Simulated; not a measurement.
# Cu4Sn2O6, PBE: a self-consistent calculation at fixed positions

Program: an electronic-structure code (development build), plane waves with its own PAW datasets. The cell is a slab in vacuum. It was generated, and needn't be a real material.

## Input

Lengths are in Å, energies in eV and positions fractional. Keys for the starting density, mixing and convergence are left out.

```yaml
crystal:
  lattice:
    - [10.09259, 0.0, 0.0]
    - [0.035207, 3.709629, 0.0]
    - [0.0, 0.0, 14.347213]
  atoms:
    - { symbol: Cu, position: [0.080049, 0.749479, 0.153594] }
    - { symbol: Cu, position: [0.448012, 0.796699, 0.159087] }
    - { symbol: Cu, position: [0.581195, 0.253065, 0.058021] }
    - { symbol: Cu, position: [0.918838, 0.237024, 0.053347] }
    - { symbol: Sn, position: [0.232014, 0.200981, 0.048483] }
    - { symbol: Sn, position: [0.769236, 0.77636, 0.163803] }
    - { symbol: O, position: [0.086753, 0.323356, 0.161899] }
    - { symbol: O, position: [0.454678, 0.24367, 0.149173] }
    - { symbol: O, position: [0.548669, 0.769609, 0.057584] }
    - { symbol: O, position: [0.947077, 0.68188, 0.062723] }
    - { symbol: O, position: [0.250825, 0.785831, 0.078162] }
    - { symbol: O, position: [0.732107, 0.224971, 0.121071] }
kpoints:
  mp_grid: { grid: [2, 5, 1], shift: [0.5, 0.0, 0.0] }
magnetization:
  spin_polarized: false
scf:
  occupations: { method: fermi_dirac, width: 0.0218 }
  lower_state_search: "off"
hamiltonian:
  pseudopotentials: { kind: paw }
  xc: pbe
basis:
  ecutwfc: 420
```

## Result

- Free energy: -41936.3357 eV per cell, -3494.6946 eV per atom (its zero depends on the PAW datasets)
- Energy extrapolated to zero smearing: -41936.3261 eV per cell
- Valence electrons: 140
- k-points at the start of the run: 5
- Spin: not polarised

Electrons near each atom are the smooth valence density's integral over a sphere (radii in Å: Cu 1.40, Sn 1.40, O 0.95). The spheres may overlap, only waves up to 11 Å⁻¹ are summed, and the values aren't ionic charges.

| Atom | Electrons |
|---|---|
| Cu 1 | 19.99 |
| Cu 2 | 19.77 |
| Cu 3 | 19.91 |
| Cu 4 | 19.28 |
| Sn 5 | 13.32 |
| Sn 6 | 12.65 |
| O 7 | 5.82 |
| O 8 | 5.79 |
| O 9 | 5.71 |
| O 10 | 5.76 |
| O 11 | 6.03 |
| O 12 | 5.91 |

Long-wave Fourier components of the smooth valence density, as its integral over the cell times exp(-iG·r), in electrons:

| h k l | d, Å | Re | Im |
|---|---|---|---|
| 0 0 1 | 14.347 | 103 | -80.7 |
| 1 0 0 | 10.092 | 0.45 | 2.13 |
| 1 0 1 | 8.255 | 0.53 | 3.49 |
| 1 0 -1 | 8.255 | 1.08 | 2.21 |
| 0 0 2 | 7.174 | 25.5 | -103 |
| 1 0 2 | 5.847 | 2.47 | 5.46 |
| 1 0 -2 | 5.847 | 0.83 | 4.09 |
| 2 0 0 | 5.046 | 24.0 | -6.68 |
| 0 0 3 | 4.782 | -29.2 | -66.1 |
| 2 0 1 | 4.760 | 12.6 | -20.1 |
| 2 0 -1 | 4.760 | 21.3 | 10.5 |
| 1 0 3 | 4.322 | 6.84 | 5.77 |
| 1 0 -3 | 4.322 | -2.28 | 6.00 |
| 2 0 2 | 4.127 | -4.12 | -19.7 |

This state isn't known to be the ground state.
